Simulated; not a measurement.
# Te4I4Th2, PBE: a self-consistent calculation at fixed positions

Program: an electronic-structure code (development build), plane waves with its own PAW datasets. The cell is a crystal's, with a point defect. It was generated, and needn't be a real material.

## Input

Lengths are in Å, energies in eV and positions fractional. Keys for the starting density, mixing and convergence are left out.

```yaml
crystal:
  lattice:
    - [7.780532, 0.031844, 0.010147]
    - [3.860397, -7.282025, 0.02884]
    - [2.844323, 0.035555, -7.278474]
  atoms:
    - { symbol: Te, position: [0.117073, 0.010995, 0.629306] }
    - { symbol: Te, position: [0.874416, 0.989212, 0.316777] }
    - { symbol: I, position: [0.157923, 0.709045, 0.995104] }
    - { symbol: Th, position: [0.856323, 0.283679, 0.015005] }
    - { symbol: Te, position: [0.687383, 0.96081, 0.10469] }
    - { symbol: Te, position: [0.339052, 0.035799, 0.854607] }
    - { symbol: I, position: [0.409107, 0.596557, 0.274042] }
    - { symbol: I, position: [0.048538, 0.529529, 0.704423] }
    - { symbol: Th, position: [0.538049, 0.454996, 0.736185] }
    - { symbol: I, position: [0.004304, 0.44784, 0.233164] }
kpoints:
  mp_grid: { grid: [3, 3, 3], shift: [0.5, 0.0, 0.5] }
magnetization:
  spin_polarized: false
scf:
  occupations: { method: fermi_dirac }
  lower_state_search: "off"
hamiltonian:
  pseudopotentials: { kind: paw }
  xc: pbe
basis:
  ecutwfc: 420
```

## Result

- Free energy: -84439.8999 eV per cell, -8443.9900 eV per atom (its zero depends on the PAW datasets)
- Energy extrapolated to zero smearing: -84439.7655 eV per cell
- Valence electrons: 156
- k-points at the start of the run: 14
- Spin: not polarised

Electrons near each atom are the smooth valence density's integral over a sphere (radii in Å: Te 1.40, I 1.40, Th 1.40). The spheres may overlap, only waves up to 11 Å⁻¹ are summed, and the values aren't ionic charges.

| Atom | Electrons |
|---|---|
| Te 1 | 13.95 |
| Te 2 | 14.12 |
| I 3 | 15.17 |
| Th 4 | 8.49 |
| Te 5 | 14.05 |
| Te 6 | 14.00 |
| I 7 | 15.05 |
| I 8 | 15.07 |
| Th 9 | 8.42 |
| I 10 | 15.10 |

Long-wave Fourier components of the smooth valence density, as its integral over the cell times exp(-iG·r), in electrons:

| h k l | d, Å | Re | Im |
|---|---|---|---|
| 0 1 0 | 7.298 | -0.52 | 9.69 |
| 0 0 1 | 7.282 | 23.4 | -6.93 |
| 1 0 0 | 6.507 | 29.3 | -14.8 |
| 1 1 0 | 6.480 | 12.6 | 8.42 |
| 1 0 1 | 5.912 | 21.3 | 0.81 |
| 1 1 1 | 5.866 | 10.1 | -1.55 |
| 0 1 -1 | 5.172 | -4.39 | 0.69 |
| 0 1 1 | 5.138 | 10.7 | 8.74 |
| 1 1 -1 | 4.215 | -23.0 | 15.6 |
| 1 0 -1 | 4.213 | -30.0 | 0.80 |
| 1 -1 0 | 4.050 | -19.1 | 14.4 |
| 1 2 0 | 4.030 | -16.7 | 9.50 |
| 1 -1 1 | 3.901 | 15.6 | -1.73 |
| 1 2 1 | 3.862 | 10.7 | 9.46 |

This state isn't known to be the ground state.
